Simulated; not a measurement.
# N2Br2H8, r2SCAN: a self-consistent calculation at fixed positions

Program: an electronic-structure code (development build), plane waves with its own PAW datasets. The cell is strained, with displaced atoms. It was generated, and needn't be a real material.

## Input

Lengths are in Å, energies in eV and positions fractional. Keys for the starting density, mixing and convergence are left out.

```yaml
crystal:
  lattice:
    - [5.999244, -0.165623, 0.04941]
    - [-0.165623, 5.748268, -0.123687]
    - [0.035077, -0.087808, 3.994049]
  atoms:
    - { symbol: "N", position: [0.008731, 0.997638, 0.991915] }
    - { symbol: "N", position: [0.501718, 0.504252, 0.992641] }
    - { symbol: Br, position: [0.996305, 0.489131, 0.45868] }
    - { symbol: Br, position: [0.498194, 0.01671, 0.53257] }
    - { symbol: H, position: [0.99993, 0.134347, 0.140136] }
    - { symbol: H, position: [0.349936, 0.517158, 0.151273] }
    - { symbol: H, position: [0.99677, 0.85251, 0.129576] }
    - { symbol: H, position: [0.651735, 0.492732, 0.140081] }
    - { symbol: H, position: [0.489956, 0.355017, 0.873299] }
    - { symbol: H, position: [0.848256, 0.002131, 0.859245] }
    - { symbol: H, position: [0.513037, 0.642962, 0.877412] }
    - { symbol: H, position: [0.143841, 0.994296, 0.852456] }
kpoints:
  mp_grid: { grid: [3, 3, 5], shift: [0.5, 0.5, 0.5] }
magnetization:
  spin_polarized: false
scf:
  occupations: { method: fermi_dirac }
  lower_state_search: "off"
hamiltonian:
  pseudopotentials: { kind: paw }
  xc: r2scan
basis:
  ecutwfc: 500
```

## Result

- Free energy: -6488.8898 eV per cell, -540.7408 eV per atom (its zero depends on the PAW datasets)
- Energy extrapolated to zero smearing: -6488.8898 eV per cell
- Valence electrons: 32
- k-points at the start of the run: 23
- Spin: not polarised

Electrons near each atom are the smooth valence density's integral over a sphere (radii in Å: N 1.02, Br 1.40, H 0.66). The spheres may overlap, only waves up to 11 Å⁻¹ are summed, and the values aren't ionic charges.

| Atom | Electrons |
|---|---|
| N 1 | 5.71 |
| N 2 | 5.70 |
| Br 3 | 6.11 |
| Br 4 | 6.11 |
| H 5 | 1.05 |
| H 6 | 0.79 |
| H 7 | 0.94 |
| H 8 | 0.81 |
| H 9 | 1.05 |
| H 10 | 0.78 |
| H 11 | 1.11 |
| H 12 | 1.02 |

Long-wave Fourier components of the smooth valence density, as its integral over the cell times exp(-iG·r), in electrons:

| h k l | d, Å | Re | Im |
|---|---|---|---|
| 1 0 0 | 5.991 | 0.01 | -0.08 |
| 0 1 0 | 5.737 | 0.00 | -0.70 |
| 1 -1 0 | 4.264 | 2.29 | -0.57 |
| 1 1 0 | 4.033 | 2.55 | -0.27 |
| 0 0 1 | 3.991 | 2.97 | 0.09 |
| 1 0 1 | 3.345 | 0.04 | -2.34 |
| 0 1 -1 | 3.344 | -0.09 | -1.56 |
| 1 0 -1 | 3.299 | 0.00 | 2.02 |
| 0 1 1 | 3.212 | -0.01 | 3.01 |
| 2 0 0 | 2.996 | 14.3 | -0.27 |
| 1 -1 1 | 2.978 | 14.3 | 0.51 |
| 0 2 0 | 2.869 | 13.5 | -0.33 |
| 1 1 -1 | 2.865 | 13.6 | -0.62 |
| 1 -1 -1 | 2.854 | 13.2 | -0.53 |

This state isn't known to be the ground state.
